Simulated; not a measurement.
# F4P2N2, a composed functional: a self-consistent calculation at fixed positions

Program: an electronic-structure code (development build), plane waves with its own PAW datasets. The cell matches entry 4344111 of the Crystallography Open Database, at 0.971 times its volume per atom.

## Input

Lengths are in Å, energies in eV and positions fractional. Keys for the starting density, mixing and convergence are left out.

```yaml
crystal:
  lattice:
    - [4.30261433, 2.66375893, 0.0]
    - [4.30261433, -2.66375893, 0.0]
    - [0.0, 0.0, -4.81259048]
  atoms:
    - { symbol: F, position: [0.424, 0.826, 0.932] }
    - { symbol: F, position: [0.576, 0.174, 0.432] }
    - { symbol: F, position: [0.174, 0.576, 0.932] }
    - { symbol: F, position: [0.826, 0.424, 0.432] }
    - { symbol: P, position: [0.129, 0.871, 0.0] }
    - { symbol: P, position: [0.871, 0.129, 0.5] }
    - { symbol: "N", position: [0.915, 0.085, 0.797] }
    - { symbol: "N", position: [0.085, 0.915, 0.297] }
kpoints:
  mp_grid: { grid: [4, 4, 4], shift: [0.0, 0.0, 0.0] }
magnetization:
  spin_polarized: false
scf:
  occupations: { method: methfessel_paxton, width: 0.0346 }
  lower_state_search: "off"
hamiltonian:
  pseudopotentials: { kind: paw }
  xc: { exchange: r2scan, correlation: pbe }
basis:
  ecutwfc: 500
```

## Result

- Free energy: -5529.6679 eV per cell, -691.2085 eV per atom (its zero depends on the PAW datasets)
- Energy extrapolated to zero smearing: -5529.6679 eV per cell
- Valence electrons: 48
- k-points at the start of the run: 21
- Spin: not polarised

Electrons near each atom are the smooth valence density's integral over a sphere (radii in Å: F 0.96, P 1.39, N 1.02). The spheres may overlap, only waves up to 11 Å⁻¹ are summed, and the values aren't ionic charges.

| Atom | Electrons |
|---|---|
| F 1 | 6.99 |
| F 2 | 6.99 |
| F 3 | 6.99 |
| F 4 | 6.99 |
| P 5 | 11.59 |
| P 6 | 11.59 |
| N 7 | 5.79 |
| N 8 | 5.79 |

Long-wave Fourier components of the smooth valence density, as its integral over the cell times exp(-iG·r), in electrons:

| h k l | d, Å | Re | Im |
|---|---|---|---|
| 0 1 0 | 4.530 | 6.11 | 0.00 |
| 1 0 0 | 4.530 | 6.11 | 0.00 |
| 1 1 0 | 4.303 | 14.0 | 0.00 |
| 0 1 1 | 3.299 | -2.56 | 15.4 |
| 0 1 -1 | 3.299 | 2.56 | 15.4 |
| 1 0 1 | 3.299 | 2.56 | -15.4 |
| 1 0 -1 | 3.299 | -2.56 | -15.4 |
| 1 -1 0 | 2.664 | -13.6 | 0.00 |
| 1 2 0 | 2.526 | 11.0 | 0.00 |
| 2 1 0 | 2.526 | 11.0 | 0.00 |
| 0 0 2 | 2.406 | 9.11 | 17.6 |
| 1 -1 1 | 2.331 | -9.14 | 9.62 |
| 1 -1 -1 | 2.331 | 9.14 | 9.62 |
| 0 2 0 | 2.265 | 2.73 | 0.00 |

This state isn't known to be the ground state.
